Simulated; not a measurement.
# FeMo2Se4, r2SCAN +U: a self-consistent calculation at fixed positions

Program: an electronic-structure code (development build), plane waves with its own PAW datasets. The cell is a known structure type with other elements put in, then strained and with its atoms displaced. It was generated, and needn't be a real material.

## Input

Lengths are in Å, energies in eV and positions fractional. Keys for the starting density, mixing and convergence are left out.

```yaml
crystal:
  lattice:
    - [0.016851, 3.68058, 0.002024]
    - [6.365696, 0.029187, 0.010366]
    - [-3.173671, 1.82223, -6.421102]
  atoms:
    - { symbol: Fe, position: [0.95603, 0.018492, 0.038334], spin: 4.0 }
    - { symbol: Mo, position: [0.170281, 0.776216, 0.550836], spin: 2.0 }
    - { symbol: Mo, position: [0.815377, 0.265164, 0.479994], spin: 2.0 }
    - { symbol: Se, position: [0.419026, 0.978465, 0.244085] }
    - { symbol: Se, position: [0.647467, 0.045118, 0.736585] }
    - { symbol: Se, position: [0.876975, 0.444864, 0.205813] }
    - { symbol: Se, position: [0.160249, 0.511018, 0.738173] }
kpoints:
  mp_grid: { grid: [5, 3, 3], shift: [0.0, 0.5, 0.5] }
magnetization:
  spin_polarized: true
scf:
  occupations: { method: fermi_dirac }
hamiltonian:
  pseudopotentials: { kind: paw }
  xc: r2scan
  hubbard:
    projectors: all-electron-ortho-atomic
    sites:
      - { species: Fe, l: d, u_eff: 3.23 }
      - { species: Mo, l: d, u_eff: 0.55 }
    double_counting: amf
basis:
  ecutwfc: 500
```

## Result

- Free energy: -36336.0996 eV per cell, -5190.8714 eV per atom (its zero depends on the PAW datasets)
- Energy extrapolated to zero smearing: -36336.0902 eV per cell
- Valence electrons: 108
- k-points at the start of the run: 23
- Spin: collinear
- Total spin moment of the cell: about -0.1 μB

Electrons near each atom are the smooth valence density's integral over a sphere (radii in Å: Fe 1.40, Mo 1.40, Se 1.40). The spheres may overlap, only waves up to 11 Å⁻¹ are summed, and the values aren't ionic charges. The spin moments are the program's own, from other spheres that don't overlap.

| Atom | Electrons | Spin moment, μB |
|---|---|---|
| Fe 1 | 15.33 | 0.03 |
| Mo 2 | 12.52 | -1.54 |
| Mo 3 | 12.51 | 1.73 |
| Se 4 | 15.33 | 0.03 |
| Se 5 | 15.35 | -0.01 |
| Se 6 | 15.03 | 0.00 |
| Se 7 | 15.16 | 0.00 |

Long-wave Fourier components of the smooth valence density, as its integral over the cell times exp(-iG·r), in electrons:

| h k l | d, Å | Re | Im |
|---|---|---|---|
| 0 0 1 | 6.417 | -6.90 | -0.82 |
| 0 1 -1 | 5.706 | 15.0 | 2.39 |
| 0 1 0 | 5.699 | 15.0 | -7.68 |
| 0 1 -2 | 3.553 | 4.96 | 3.37 |
| 0 1 1 | 3.548 | 4.39 | -5.57 |
| 1 0 0 | 3.539 | 16.9 | 5.72 |
| 1 0 1 | 3.537 | 12.9 | 4.14 |
| 0 0 2 | 3.208 | -18.7 | -18.9 |
| 1 1 0 | 3.199 | 3.00 | 4.25 |
| 0 2 -1 | 3.183 | 11.2 | -1.29 |
| 1 -1 1 | 3.174 | 0.78 | 5.09 |
| 1 1 -1 | 2.865 | 32.3 | -4.37 |
| 1 1 1 | 2.861 | -38.5 | 1.50 |
| 0 2 -2 | 2.853 | -41.5 | 10.2 |

This state isn't known to be the ground state.
